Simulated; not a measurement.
# PdO6MnW, PBE: a self-consistent calculation at fixed positions

Program: an electronic-structure code (development build), plane waves with its own PAW datasets. The cell is a crystal's, with a point defect. It was generated, and needn't be a real material.

## Input

Lengths are in Å, energies in eV and positions fractional. Keys for the starting density, mixing and convergence are left out.

```yaml
crystal:
  lattice:
    - [0.028342, 3.741004, 3.693507]
    - [3.695494, 0.018798, 3.703051]
    - [3.695195, 3.750248, 0.019097]
  atoms:
    - { symbol: Pd, position: [0.754313, 0.749753, 0.760455] }
    - { symbol: O, position: [0.749875, 0.252494, 0.260947] }
    - { symbol: O, position: [0.242885, 0.769186, 0.245534] }
    - { symbol: O, position: [0.233992, 0.734241, 0.78881] }
    - { symbol: O, position: [0.742179, 0.267715, 0.750517] }
    - { symbol: O, position: [0.246843, 0.25083, 0.762063] }
    - { symbol: O, position: [0.73622, 0.740464, 0.265239] }
    - { symbol: Mn, position: [0.987168, 0.00745, 0.998357] }
    - { symbol: W, position: [0.50522, 0.488146, 0.500972] }
kpoints:
  mp_grid: { grid: [4, 4, 4], shift: [0.0, 0.0, 0.5] }
magnetization:
  spin_polarized: false
scf:
  occupations: { method: fermi_dirac }
  lower_state_search: "off"
hamiltonian:
  pseudopotentials: { kind: paw }
  xc: pbe
basis:
  ecutwfc: 420
```

## Result

- Free energy: -24656.1815 eV per cell, -2739.5757 eV per atom (its zero depends on the PAW datasets)
- Energy extrapolated to zero smearing: -24656.0213 eV per cell
- Valence electrons: 83
- k-points at the start of the run: 32
- Spin: not polarised

Electrons near each atom are the smooth valence density's integral over a sphere (radii in Å: Pd 1.40, O 0.95, Mn 1.40, W 1.40). The spheres may overlap, only waves up to 11 Å⁻¹ are summed, and the values aren't ionic charges.

| Atom | Electrons |
|---|---|
| Pd 1 | 16.84 |
| O 2 | 5.86 |
| O 3 | 5.69 |
| O 4 | 5.70 |
| O 5 | 5.79 |
| O 6 | 5.78 |
| O 7 | 5.80 |
| Mn 8 | 16.30 |
| W 9 | 14.44 |

Long-wave Fourier components of the smooth valence density, as its integral over the cell times exp(-iG·r), in electrons:

| h k l | d, Å | Re | Im |
|---|---|---|---|
| 1 1 1 | 4.300 | 0.40 | -14.0 |
| 0 1 0 | 4.271 | 1.53 | 12.9 |
| 0 0 1 | 4.270 | 4.30 | 14.2 |
| 1 0 0 | 4.256 | 2.93 | 15.4 |
| 1 0 1 | 3.736 | 16.6 | -0.03 |
| 1 1 0 | 3.689 | 16.5 | 0.51 |
| 0 1 1 | 3.681 | 16.6 | 0.60 |
| 1 1 2 | 2.632 | 17.8 | 0.48 |
| 2 1 1 | 2.628 | 17.6 | -0.48 |
| 0 1 -1 | 2.622 | 17.5 | 2.32 |
| 1 2 1 | 2.616 | 17.5 | -1.62 |
| 1 -1 0 | 2.612 | 17.6 | -0.99 |
| 1 0 -1 | 2.595 | 17.8 | -1.62 |
| 2 1 2 | 2.255 | 4.37 | 9.79 |

This state isn't known to be the ground state.
